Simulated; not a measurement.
# Ho6I4Cr4, PBE: a self-consistent calculation at fixed positions

Program: an electronic-structure code (development build), plane waves with its own PAW datasets. The cell is a known structure type with other elements put in, then strained and with its atoms displaced. It was generated, and needn't be a real material.

## Input

Lengths are in Å, energies in eV and positions fractional. Keys for the starting density, mixing and convergence are left out.

```yaml
crystal:
  lattice:
    - [0.053946, 4.19403, -0.010231]
    - [9.409721, -1.973629, -0.031689]
    - [-3.241422, 2.078714, -9.723422]
  atoms:
    - { symbol: Ho, position: [0.456189, 0.604119, 0.683714] }
    - { symbol: Ho, position: [0.528743, 0.380895, 0.303701] }
    - { symbol: Ho, position: [0.297118, 0.695412, 0.19306] }
    - { symbol: Ho, position: [0.712772, 0.315732, 0.809558] }
    - { symbol: Ho, position: [0.093855, 0.922322, 0.622406] }
    - { symbol: Ho, position: [0.835234, 0.061123, 0.417121] }
    - { symbol: I, position: [0.883529, 0.654681, 0.924342] }
    - { symbol: I, position: [0.183316, 0.348639, 0.037998] }
    - { symbol: I, position: [0.629976, 0.997246, 0.826237] }
    - { symbol: I, position: [0.412413, 0.017238, 0.161044] }
    - { symbol: Cr, position: [0.685356, 0.754678, 0.40249] }
    - { symbol: Cr, position: [0.310332, 0.270034, 0.59452] }
    - { symbol: Cr, position: [0.06876, 0.600223, 0.474659] }
    - { symbol: Cr, position: [0.952771, 0.395351, 0.546806] }
kpoints:
  mp_grid: { grid: [5, 2, 2], shift: [0.5, 0.0, 0.0] }
magnetization:
  spin_polarized: false
scf:
  occupations: { method: fermi_dirac }
  lower_state_search: "off"
hamiltonian:
  pseudopotentials: { kind: paw }
  xc: pbe
basis:
  ecutwfc: 420
```

## Result

- Free energy: -111466.2974 eV per cell, -7961.8784 eV per atom (its zero depends on the PAW datasets)
- Energy extrapolated to zero smearing: -111464.2042 eV per cell
- Valence electrons: 250
- k-points at the start of the run: 12
- Spin: not polarised

Electrons near each atom are the smooth valence density's integral over a sphere (radii in Å: Ho 1.40, I 1.40, Cr 1.40). The spheres may overlap, only waves up to 11 Å⁻¹ are summed, and the values aren't ionic charges.

| Atom | Electrons |
|---|---|
| Ho 1 | 19.00 |
| Ho 2 | 18.89 |
| Ho 3 | 18.94 |
| Ho 4 | 19.03 |
| Ho 5 | 19.11 |
| Ho 6 | 18.98 |
| I 7 | 15.18 |
| I 8 | 15.20 |
| I 9 | 15.28 |
| I 10 | 15.15 |
| Cr 11 | 13.15 |
| Cr 12 | 13.30 |
| Cr 13 | 13.34 |
| Cr 14 | 13.55 |

Long-wave Fourier components of the smooth valence density, as its integral over the cell times exp(-iG·r), in electrons:

| h k l | d, Å | Re | Im |
|---|---|---|---|
| 0 0 1 | 9.731 | -34.6 | 9.00 |
| 0 1 0 | 8.954 | -18.0 | -0.48 |
| 0 1 -1 | 7.955 | -10.1 | 0.24 |
| 0 1 1 | 5.748 | 6.75 | -4.56 |
| 0 1 -2 | 4.984 | -11.7 | -4.31 |
| 0 0 2 | 4.865 | -5.61 | -2.96 |
| 0 2 -1 | 4.663 | -4.46 | -6.25 |
| 0 2 0 | 4.477 | 3.57 | 6.07 |
| 1 0 0 | 4.074 | -10.6 | 1.65 |
| 1 -1 1 | 4.035 | -13.7 | -5.17 |
| 0 2 -2 | 3.978 | -11.1 | 0.84 |
| 1 0 1 | 3.964 | -36.7 | 7.43 |
| 1 -1 0 | 3.914 | -6.92 | 5.22 |
| 0 1 2 | 3.802 | 1.29 | -3.54 |

This state isn't known to be the ground state.
